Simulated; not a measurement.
# Ag2Yb2S3Se, PBE: a self-consistent calculation at fixed positions

Program: an electronic-structure code (development build), plane waves with its own PAW datasets. The cell is a crystal's, with a point defect. It was generated, and needn't be a real material.

## Input

Lengths are in Å, energies in eV and positions fractional. Keys for the starting density, mixing and convergence are left out.

```yaml
crystal:
  lattice:
    - [-0.015041, 5.462408, 0.003736]
    - [5.447941, -0.015041, -0.149427]
    - [2.881095, 2.719567, -6.003534]
  atoms:
    - { symbol: Ag, position: [0.029559, 0.033264, 0.951359] }
    - { symbol: Ag, position: [0.761961, 0.253785, 0.463411] }
    - { symbol: Yb, position: [0.516223, 0.509233, 0.968485] }
    - { symbol: Yb, position: [0.272668, 0.759887, 0.463722] }
    - { symbol: S, position: [0.220938, 0.200713, 0.576021] }
    - { symbol: S, position: [0.965756, 0.481484, 0.077246] }
    - { symbol: Se, position: [0.75209, 0.7494, 0.498483] }
    - { symbol: S, position: [0.499065, 0.995309, 0.001636] }
kpoints:
  mp_grid: { grid: [4, 4, 3], shift: [0.5, 0.5, 0.0] }
magnetization:
  spin_polarized: false
scf:
  occupations: { method: fermi_dirac }
  lower_state_search: "off"
hamiltonian:
  pseudopotentials: { kind: paw }
  xc: pbe
basis:
  ecutwfc: 420
```

## Result

- Free energy: -50953.7337 eV per cell, -6369.2167 eV per atom (its zero depends on the PAW datasets)
- Energy extrapolated to zero smearing: -50953.5406 eV per cell
- Valence electrons: 120
- k-points at the start of the run: 24
- Spin: not polarised

Electrons near each atom are the smooth valence density's integral over a sphere (radii in Å: Ag 1.40, Yb 1.40, S 1.32, Se 1.40). The spheres may overlap, only waves up to 11 Å⁻¹ are summed, and the values aren't ionic charges.

| Atom | Electrons |
|---|---|
| Ag 1 | 18.09 |
| Ag 2 | 18.09 |
| Yb 3 | 21.99 |
| Yb 4 | 22.03 |
| S 5 | 5.44 |
| S 6 | 5.40 |
| Se 7 | 15.19 |
| S 8 | 5.35 |

Long-wave Fourier components of the smooth valence density, as its integral over the cell times exp(-iG·r), in electrons:

| h k l | d, Å | Re | Im |
|---|---|---|---|
| 0 0 1 | 5.924 | -9.63 | 0.40 |
| 0 1 1 | 5.052 | -2.72 | -13.1 |
| 1 0 0 | 4.963 | -5.10 | 5.31 |
| 1 0 1 | 4.958 | -2.32 | -6.34 |
| 0 1 0 | 4.845 | -2.25 | 11.0 |
| 1 -1 0 | 3.866 | 8.85 | 0.82 |
| 1 1 1 | 3.845 | 8.90 | -2.40 |
| 1 -1 -1 | 3.298 | 38.9 | -19.4 |
| 0 1 2 | 3.284 | -5.95 | 14.7 |
| 1 1 2 | 3.283 | 39.2 | 19.1 |
| 1 0 -1 | 3.202 | -5.18 | -5.05 |
| 1 0 2 | 3.199 | -6.90 | 3.78 |
| 1 -1 1 | 3.180 | 39.5 | 14.7 |
| 1 1 0 | 3.170 | 38.9 | -14.9 |

This state isn't known to be the ground state.
